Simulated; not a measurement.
# In4Sr2As4Mg2TlLi, r2SCAN: a self-consistent calculation at fixed positions

Program: an electronic-structure code (development build), plane waves with its own PAW datasets. The cell is a stack of two films. It was generated, and needn't be a real material.

## Input

Lengths are in Å, energies in eV and positions fractional. Keys for the starting density, mixing and convergence are left out.

```yaml
crystal:
  lattice:
    - [4.549041, -0.031891, 0.028459]
    - [2.246901, 3.900118, -0.033317]
    - [0.129632, -0.250081, 20.80785]
  atoms:
    - { symbol: In, position: [0.380662, 0.579278, 0.703316] }
    - { symbol: In, position: [0.738636, 0.925934, 0.321809] }
    - { symbol: In, position: [0.371201, 0.610917, 0.063645] }
    - { symbol: In, position: [0.722342, 0.907257, 0.439334] }
    - { symbol: Sr, position: [0.042995, 0.237607, 0.566583] }
    - { symbol: Sr, position: [0.036368, 0.231715, 0.181723] }
    - { symbol: As, position: [0.379978, 0.604065, 0.271669] }
    - { symbol: As, position: [0.707309, 0.889242, 0.656177] }
    - { symbol: As, position: [0.408799, 0.561828, 0.483453] }
    - { symbol: As, position: [0.691908, 0.93502, 0.104643] }
    - { symbol: Mg, position: [0.943214, 0.15527, 0.956676] }
    - { symbol: Mg, position: [0.284175, 0.488667, 0.849492] }
    - { symbol: Tl, position: [0.546877, 0.85102, 0.899367] }
    - { symbol: Li, position: [0.928715, 0.143892, 0.790639] }
kpoints:
  mp_grid: { grid: [5, 5, 1], shift: [0.0, 0.5, 0.0] }
magnetization:
  spin_polarized: false
scf:
  occupations: { method: gaussian, width: 0.0144 }
  lower_state_search: "off"
hamiltonian:
  pseudopotentials: { kind: paw }
  xc: r2scan
basis:
  ecutwfc: 500
```

## Result

- Free energy: -64537.3863 eV per cell, -4609.8133 eV per atom (its zero depends on the PAW datasets)
- Energy extrapolated to zero smearing: -64537.3861 eV per cell
- Valence electrons: 168
- k-points at the start of the run: 13
- Spin: not polarised

Electrons near each atom are the smooth valence density's integral over a sphere (radii in Å: In 1.40, Sr 1.40, As 1.40, Mg 1.40, Tl 1.40, Li 1.40). The spheres may overlap, only waves up to 11 Å⁻¹ are summed, and the values aren't ionic charges.

| Atom | Electrons |
|---|---|
| In 1 | 11.44 |
| In 2 | 11.52 |
| In 3 | 11.45 |
| In 4 | 11.57 |
| Sr 5 | 8.05 |
| Sr 6 | 8.07 |
| As 7 | 14.05 |
| As 8 | 14.07 |
| As 9 | 14.12 |
| As 10 | 14.14 |
| Mg 11 | 8.82 |
| Mg 12 | 8.96 |
| Tl 13 | 11.50 |
| Li 14 | 2.48 |

Long-wave Fourier components of the smooth valence density, as its integral over the cell times exp(-iG·r), in electrons:

| h k l | d, Å | Re | Im |
|---|---|---|---|
| 0 0 1 | 20.802 | -1.15 | -5.83 |
| 0 0 2 | 10.401 | 4.51 | -4.52 |
| 0 0 3 | 6.934 | 1.51 | 1.02 |
| 0 0 4 | 5.200 | -7.74 | 7.18 |
| 0 0 5 | 4.160 | -46.5 | -26.6 |
| 1 0 0 | 3.957 | -30.7 | 8.71 |
| 0 1 0 | 3.915 | 4.51 | 30.0 |
| 1 1 0 | 3.910 | 13.1 | 21.7 |
| 1 0 1 | 3.904 | 10.4 | -4.43 |
| 1 0 -1 | 3.871 | -2.00 | -6.76 |
| 0 1 -1 | 3.864 | 0.46 | -1.31 |
| 1 1 -1 | 3.843 | -2.69 | -6.24 |
| 1 1 1 | 3.841 | 6.43 | -13.9 |
| 0 1 1 | 3.831 | 9.21 | -11.7 |

This state isn't known to be the ground state.
